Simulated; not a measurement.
# YbLiRb2Cl6, PBE +U: a self-consistent calculation at fixed positions

Program: an electronic-structure code (development build), plane waves with its own PAW datasets. The cell is a known structure type with other elements put in, at an estimated volume. It was generated, and needn't be a real material.

## Input

Lengths are in Å, energies in eV and positions fractional. Keys for the starting density, mixing and convergence are left out.

```yaml
crystal:
  lattice:
    - [0.0, 5.07995661, 5.07995661]
    - [5.07995661, 0.0, 5.07995661]
    - [5.07995661, 5.07995661, 0.0]
  atoms:
    - { symbol: Yb, position: [0.0, 0.0, 0.0], spin: 1.0 }
    - { symbol: Li, position: [0.5, 0.5, 0.5] }
    - { symbol: Rb, position: [0.25, 0.25, 0.25] }
    - { symbol: Rb, position: [0.75, 0.75, 0.75] }
    - { symbol: Cl, position: [0.743112313, 0.256887687, 0.256887687] }
    - { symbol: Cl, position: [0.256887687, 0.743112313, 0.743112313] }
    - { symbol: Cl, position: [0.256887687, 0.743112313, 0.256887687] }
    - { symbol: Cl, position: [0.743112313, 0.256887687, 0.743112313] }
    - { symbol: Cl, position: [0.256887687, 0.256887687, 0.743112313] }
    - { symbol: Cl, position: [0.743112313, 0.743112313, 0.256887687] }
kpoints:
  mp_grid: { grid: [3, 3, 3], shift: [0.0, 0.0, 0.0] }
magnetization:
  spin_polarized: true
scf:
  occupations: { method: gaussian, width: 0.0171 }
hamiltonian:
  pseudopotentials: { kind: paw }
  xc: pbe
  hubbard:
    projectors: all-electron-ortho-atomic
    sites: [{ species: Yb, l: f, u_eff: 7.24 }]
basis:
  ecutwfc: 420
```

## Result

- Free energy: -27030.3411 eV per cell, -2703.0341 eV per atom (its zero depends on the PAW datasets)
- Energy extrapolated to zero smearing: -27030.3411 eV per cell
- Valence electrons: 87
- k-points at the start of the run: 14 (the crystal's symmetry wasn't imposed)
- Spin: collinear
- Total spin moment of the cell: about 1.0 μB

Electrons near each atom are the smooth valence density's integral over a sphere (radii in Å: Yb 1.40, Li 1.40, Rb 1.40, Cl 1.28). The spheres may overlap, only waves up to 11 Å⁻¹ are summed, and the values aren't ionic charges. The spin moments are the program's own, from other spheres that don't overlap.

| Atom | Electrons | Spin moment, μB |
|---|---|---|
| Yb 1 | 21.86 | 0.98 |
| Li 2 | 2.82 | 0.00 |
| Rb 3 | 7.44 | 0.00 |
| Rb 4 | 7.44 | 0.00 |
| Cl 5 | 6.26 | 0.00 |
| Cl 6 | 6.26 | 0.00 |
| Cl 7 | 6.26 | 0.00 |
| Cl 8 | 6.26 | 0.00 |
| Cl 9 | 6.26 | 0.00 |
| Cl 10 | 6.26 | 0.00 |

Eigenvalues of the Hubbard occupation matrices (spin up; spin down):

- Yb 1 4f: 1.00 1.00 1.00 1.00 1.00 1.00 1.00; 0.03 1.00 1.00 1.00 1.00 1.00 1.00

Long-wave Fourier components of the smooth valence density, as its integral over the cell times exp(-iG·r), in electrons:

| h k l | d, Å | Re | Im |
|---|---|---|---|
| 0 0 1 | 5.866 | 17.0 | 0.00 |
| 0 1 0 | 5.866 | 17.0 | 0.00 |
| 1 0 0 | 5.866 | 17.0 | 0.00 |
| 1 1 1 | 5.866 | 17.0 | 0.00 |
| 0 1 1 | 5.080 | 20.7 | 0.00 |
| 1 0 1 | 5.080 | 20.7 | 0.00 |
| 1 1 0 | 5.080 | 20.7 | 0.00 |
| 0 1 -1 | 3.592 | 21.1 | 0.00 |
| 1 0 -1 | 3.592 | 21.1 | 0.00 |
| 1 1 2 | 3.592 | 21.1 | 0.00 |
| 1 2 1 | 3.592 | 21.1 | 0.00 |
| 1 -1 0 | 3.592 | 21.1 | 0.00 |
| 2 1 1 | 3.592 | 21.1 | 0.00 |
| 0 1 2 | 3.063 | 14.9 | 0.00 |

This state isn't known to be the ground state.
